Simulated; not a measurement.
# S8PbMo6, PBE: a self-consistent calculation at fixed positions

Program: an electronic-structure code (development build), plane waves with its own PAW datasets. The cell is disordered. It was generated, and needn't be a real material.

## Input

Lengths are in Å, energies in eV and positions fractional. Keys for the starting density, mixing and convergence are left out.

```yaml
crystal:
  lattice:
    - [5.71134, -0.53582, -0.90279]
    - [1.711615, 8.513852, -0.291961]
    - [-0.585794, 0.435599, 5.746043]
  atoms:
    - { symbol: S, position: [0.594194, 0.495492, 0.399301] }
    - { symbol: S, position: [0.746189, 0.214728, 0.935023] }
    - { symbol: S, position: [0.843898, 0.271407, 0.347728] }
    - { symbol: S, position: [0.540629, 0.042485, 0.605003] }
    - { symbol: S, position: [0.365728, 0.294966, 0.455585] }
    - { symbol: S, position: [0.760953, 0.852653, 0.902814] }
    - { symbol: S, position: [0.499633, 0.138162, 0.17507] }
    - { symbol: S, position: [0.092061, 0.977734, 0.110447] }
    - { symbol: Pb, position: [0.416578, 0.45763, 0.840372] }
    - { symbol: Mo, position: [0.037645, 0.545138, 0.33798] }
    - { symbol: Mo, position: [0.37653, 0.76456, 0.583914] }
    - { symbol: Mo, position: [0.434664, 0.745852, 0.099349] }
    - { symbol: Mo, position: [0.906446, 0.563517, 0.803399] }
    - { symbol: Mo, position: [0.159953, 0.155788, 0.755941] }
    - { symbol: Mo, position: [0.853877, 0.878021, 0.412767] }
kpoints:
  mp_grid: { grid: [3, 2, 3], shift: [0.0, 0.0, 0.5] }
magnetization:
  spin_polarized: false
scf:
  occupations: { method: fermi_dirac }
  lower_state_search: "off"
hamiltonian:
  pseudopotentials: { kind: paw }
  xc: pbe
basis:
  ecutwfc: 420
```

## Result

- Free energy: -48845.2776 eV per cell, -3256.3518 eV per atom (its zero depends on the PAW datasets)
- Energy extrapolated to zero smearing: -48844.9947 eV per cell
- Valence electrons: 146
- k-points at the start of the run: 10
- Spin: not polarised

Electrons near each atom are the smooth valence density's integral over a sphere (radii in Å: S 1.32, Pb 1.40, Mo 1.40). The spheres may overlap, only waves up to 11 Å⁻¹ are summed, and the values aren't ionic charges.

| Atom | Electrons |
|---|---|
| S 1 | 5.37 |
| S 2 | 5.30 |
| S 3 | 5.33 |
| S 4 | 5.41 |
| S 5 | 5.49 |
| S 6 | 5.34 |
| S 7 | 5.36 |
| S 8 | 5.27 |
| Pb 9 | 12.16 |
| Mo 10 | 12.29 |
| Mo 11 | 12.36 |
| Mo 12 | 12.31 |
| Mo 13 | 12.27 |
| Mo 14 | 12.28 |
| Mo 15 | 12.25 |

Long-wave Fourier components of the smooth valence density, as its integral over the cell times exp(-iG·r), in electrons:

| h k l | d, Å | Re | Im |
|---|---|---|---|
| 0 1 0 | 8.627 | -8.43 | 12.8 |
| 0 0 1 | 5.585 | -7.03 | 7.58 |
| 1 0 0 | 5.567 | -3.96 | -4.39 |
| 1 1 0 | 4.951 | -3.91 | -0.53 |
| 0 1 1 | 4.801 | 6.28 | -7.75 |
| 1 0 -1 | 4.597 | -14.2 | 3.45 |
| 0 1 -1 | 4.583 | -9.53 | 0.32 |
| 1 -1 0 | 4.445 | 1.62 | 5.90 |
| 0 2 0 | 4.313 | -0.84 | -5.07 |
| 1 1 -1 | 4.154 | -2.47 | -2.85 |
| 1 -1 -1 | 3.967 | 0.81 | -11.4 |
| 1 2 0 | 3.623 | 8.04 | -1.50 |
| 1 0 1 | 3.506 | 1.96 | -3.67 |
| 0 2 1 | 3.501 | 9.31 | -4.35 |

This state isn't known to be the ground state.
